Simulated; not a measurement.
# Ni2Eu4Ga6, PBEsol: a self-consistent calculation at fixed positions

Program: an electronic-structure code (development build), plane waves with its own PAW datasets. The cell is a slab in vacuum. It was generated, and needn't be a real material.

## Input

Lengths are in Å, energies in eV and positions fractional. Keys for the starting density, mixing and convergence are left out.

```yaml
crystal:
  lattice:
    - [10.030412, 0.0, 0.0]
    - [0.011367, -8.85901, 0.0]
    - [0.0, 0.0, 18.93226866]
  atoms:
    - { symbol: Ni, position: [0.39507, 0.025097, 0.55103109] }
    - { symbol: Ni, position: [0.337341, 0.46332, 0.53671117] }
    - { symbol: Eu, position: [0.062487, 0.52121, 0.53391884] }
    - { symbol: Eu, position: [0.725691, 0.016041, 0.51394632] }
    - { symbol: Eu, position: [0.051201, 0.965961, 0.53014639] }
    - { symbol: Eu, position: [0.718599, 0.433235, 0.5350445] }
    - { symbol: Ga, position: [0.957353, 0.275362, 0.45393252] }
    - { symbol: Ga, position: [0.825429, 0.733122, 0.44896891] }
    - { symbol: Ga, position: [0.222231, 0.245464, 0.53824441] }
    - { symbol: Ga, position: [0.305893, 0.767911, 0.46056847] }
    - { symbol: Ga, position: [0.435215, 0.262075, 0.46010591] }
    - { symbol: Ga, position: [0.569718, 0.743828, 0.54265651] }
kpoints:
  mp_grid: { grid: [2, 2, 1], shift: [0.5, 0.0, 0.0] }
magnetization:
  spin_polarized: false
scf:
  occupations: { method: fermi_dirac }
  lower_state_search: "off"
hamiltonian:
  pseudopotentials: { kind: paw }
  xc: pbesol
efield:
  axis: 3
  dipole_correction: true
  amplitude: -0.15
basis:
  ecutwfc: 420
```

## Result

- Free energy: -68690.6588 eV per cell, -5724.2216 eV per atom (its zero depends on the PAW datasets)
- Energy extrapolated to zero smearing: -68688.7726 eV per cell
- Valence electrons: 182
- k-points at the start of the run: 2
- Spin: not polarised

Electrons near each atom are the smooth valence density's integral over a sphere (radii in Å: Ni 1.38, Eu 1.40, Ga 1.40). The spheres may overlap, only waves up to 11 Å⁻¹ are summed, and the values aren't ionic charges.

| Atom | Electrons |
|---|---|
| Ni 1 | 17.12 |
| Ni 2 | 17.40 |
| Eu 3 | 14.75 |
| Eu 4 | 14.74 |
| Eu 5 | 14.71 |
| Eu 6 | 14.71 |
| Ga 7 | 11.79 |
| Ga 8 | 11.74 |
| Ga 9 | 12.12 |
| Ga 10 | 11.58 |
| Ga 11 | 11.77 |
| Ga 12 | 11.74 |

Long-wave Fourier components of the smooth valence density, as its integral over the cell times exp(-iG·r), in electrons:

| h k l | d, Å | Re | Im |
|---|---|---|---|
| 0 0 1 | 18.932 | -174 | 13.9 |
| 1 0 0 | 10.030 | -6.03 | -14.9 |
| 0 0 2 | 9.466 | 152 | -26.0 |
| 1 0 1 | 8.863 | 11.8 | 8.77 |
| 1 0 -1 | 8.863 | -0.55 | 19.5 |
| 0 1 0 | 8.859 | -1.66 | -9.24 |
| 0 1 1 | 8.024 | 3.81 | 9.33 |
| 0 1 -1 | 8.024 | -0.64 | 8.75 |
| 1 0 2 | 6.884 | -16.0 | -2.28 |
| 1 0 -2 | 6.884 | 6.92 | -22.0 |
| 1 1 0 | 6.644 | -19.5 | 1.30 |
| 1 -1 0 | 6.636 | 8.26 | 4.99 |
| 0 1 2 | 6.468 | -5.52 | -8.84 |
| 0 1 -2 | 6.468 | 2.77 | -8.07 |

This state isn't known to be the ground state.
